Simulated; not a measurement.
# Sc2Al2O2C2, LDA: a self-consistent calculation at fixed positions

Program: an electronic-structure code (development build), plane waves with its own PAW datasets. The cell is disordered. It was generated, and needn't be a real material.

## Input

Lengths are in Å, energies in eV and positions fractional. Keys for the starting density, mixing and convergence are left out.

```yaml
crystal:
  lattice:
    - [4.677579, -0.21039, -0.466596]
    - [0.455022, 4.483394, -0.405604]
    - [-0.675953, 0.077412, 4.5907]
  atoms:
    - { symbol: Sc, position: [0.261991, 0.69554, 0.42979] }
    - { symbol: Sc, position: [0.263888, 0.100468, 0.96068] }
    - { symbol: Al, position: [0.639934, 0.265656, 0.656834] }
    - { symbol: Al, position: [0.824876, 0.079999, 0.222559] }
    - { symbol: O, position: [0.212678, 0.204389, 0.471518] }
    - { symbol: O, position: [0.727506, 0.829425, 0.703663] }
    - { symbol: C, position: [0.641501, 0.668984, 0.177642] }
    - { symbol: C, position: [0.913718, 0.480213, 0.020258] }
kpoints:
  mp_grid: { grid: [4, 4, 4], shift: [0.0, 0.0, 0.5] }
magnetization:
  spin_polarized: false
scf:
  occupations: { method: fermi_dirac }
  lower_state_search: "off"
hamiltonian:
  pseudopotentials: { kind: paw }
  xc: lda
basis:
  ecutwfc: 420
```

## Result

- Free energy: -6796.9989 eV per cell, -849.6249 eV per atom (its zero depends on the PAW datasets)
- Energy extrapolated to zero smearing: -6796.9341 eV per cell
- Valence electrons: 48
- k-points at the start of the run: 32
- Spin: not polarised

Electrons near each atom are the smooth valence density's integral over a sphere (radii in Å: Sc 1.40, Al 1.40, O 0.95, C 1.06). The spheres may overlap, only waves up to 11 Å⁻¹ are summed, and the values aren't ionic charges.

| Atom | Electrons |
|---|---|
| Sc 1 | 9.84 |
| Sc 2 | 9.80 |
| Al 3 | 2.72 |
| Al 4 | 2.77 |
| O 5 | 5.70 |
| O 6 | 5.52 |
| C 7 | 3.53 |
| C 8 | 3.67 |

Long-wave Fourier components of the smooth valence density, as its integral over the cell times exp(-iG·r), in electrons:

| h k l | d, Å | Re | Im |
|---|---|---|---|
| 1 0 0 | 4.559 | -0.42 | -9.89 |
| 0 1 0 | 4.503 | 4.32 | 2.71 |
| 0 0 1 | 4.489 | -2.04 | -1.00 |
| 1 0 -1 | 3.668 | 5.66 | 5.23 |
| 0 1 -1 | 3.303 | 1.29 | -10.5 |
| 1 1 0 | 3.278 | -8.09 | -7.09 |
| 1 -1 0 | 3.134 | 5.17 | -0.66 |
| 0 1 1 | 3.068 | 3.48 | -0.48 |
| 1 1 -1 | 2.988 | -4.94 | -0.72 |
| 1 0 1 | 2.873 | -3.59 | 4.09 |
| 1 -1 -1 | 2.719 | 1.19 | -11.6 |
| 1 -1 1 | 2.443 | 1.69 | -3.57 |
| 1 1 1 | 2.402 | -6.61 | -10.3 |
| 2 0 0 | 2.280 | -15.5 | -1.27 |

This state isn't known to be the ground state.
